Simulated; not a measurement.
# C4Cl8, r2SCAN: a self-consistent calculation at fixed positions

Program: an electronic-structure code (development build), plane waves with its own PAW datasets. The cell is a known structure type with other elements put in, at an estimated volume. It was generated, and needn't be a real material.

## Input

Lengths are in Å, energies in eV and positions fractional. Keys for the starting density, mixing and convergence are left out.

```yaml
crystal:
  lattice:
    - [9.764389, 0.0, 0.0]
    - [0.0, 3.890551, 0.0]
    - [0.0, 0.0, 6.662455]
  atoms:
    - { symbol: C, position: [0.3287, 0.75, 0.631] }
    - { symbol: C, position: [0.1713, 0.25, 0.131] }
    - { symbol: C, position: [0.8287, 0.75, 0.869] }
    - { symbol: C, position: [0.6713, 0.25, 0.369] }
    - { symbol: Cl, position: [0.3883, 0.25, 0.366] }
    - { symbol: Cl, position: [0.1117, 0.75, 0.866] }
    - { symbol: Cl, position: [0.8883, 0.25, 0.134] }
    - { symbol: Cl, position: [0.6117, 0.75, 0.634] }
    - { symbol: Cl, position: [0.3852, 0.25, 0.879] }
    - { symbol: Cl, position: [0.1148, 0.75, 0.379] }
    - { symbol: Cl, position: [0.8852, 0.25, 0.621] }
    - { symbol: Cl, position: [0.6148, 0.75, 0.121] }
kpoints:
  mp_grid: { grid: [2, 5, 3], shift: [0.5, 0.5, 0.0] }
magnetization:
  spin_polarized: false
scf:
  occupations: { method: cold, width: 0.0195 }
  lower_state_search: "off"
hamiltonian:
  pseudopotentials: { kind: paw }
  xc: r2scan
basis:
  ecutwfc: 500
```

## Result

- Free energy: -9652.8699 eV per cell, -804.4058 eV per atom (its zero depends on the PAW datasets)
- Energy extrapolated to zero smearing: -9652.8699 eV per cell
- Valence electrons: 72
- k-points at the start of the run: 6
- Spin: not polarised

Electrons near each atom are the smooth valence density's integral over a sphere (radii in Å: C 1.06, Cl 1.28). The spheres may overlap, only waves up to 11 Å⁻¹ are summed, and the values aren't ionic charges.

| Atom | Electrons |
|---|---|
| C 1 | 2.73 |
| C 2 | 2.73 |
| C 3 | 2.73 |
| C 4 | 2.73 |
| Cl 5 | 5.99 |
| Cl 6 | 5.99 |
| Cl 7 | 5.99 |
| Cl 8 | 5.99 |
| Cl 9 | 5.98 |
| Cl 10 | 5.98 |
| Cl 11 | 5.98 |
| Cl 12 | 5.98 |

Long-wave Fourier components of the smooth valence density, as its integral over the cell times exp(-iG·r), in electrons:

| h k l | d, Å | Re | Im |
|---|---|---|---|
| 1 0 1 | 5.503 | 3.24 | 0.00 |
| 1 0 -1 | 5.503 | 3.24 | 0.00 |
| 2 0 0 | 4.882 | -0.20 | 0.00 |
| 2 0 1 | 3.938 | -5.30 | 0.00 |
| 2 0 -1 | 3.938 | 5.30 | 0.00 |
| 0 1 1 | 3.360 | -7.31 | 0.00 |
| 0 1 -1 | 3.360 | 7.31 | 0.00 |
| 0 0 2 | 3.331 | -1.64 | 0.00 |
| 1 1 1 | 3.177 | -5.73 | 0.00 |
| 1 1 -1 | 3.177 | -5.73 | 0.00 |
| 1 -1 1 | 3.177 | 5.73 | 0.00 |
| 1 -1 -1 | 3.177 | 5.73 | 0.00 |
| 1 0 2 | 3.153 | 11.9 | 0.00 |
| 1 0 -2 | 3.153 | -11.9 | 0.00 |

This state isn't known to be the ground state.
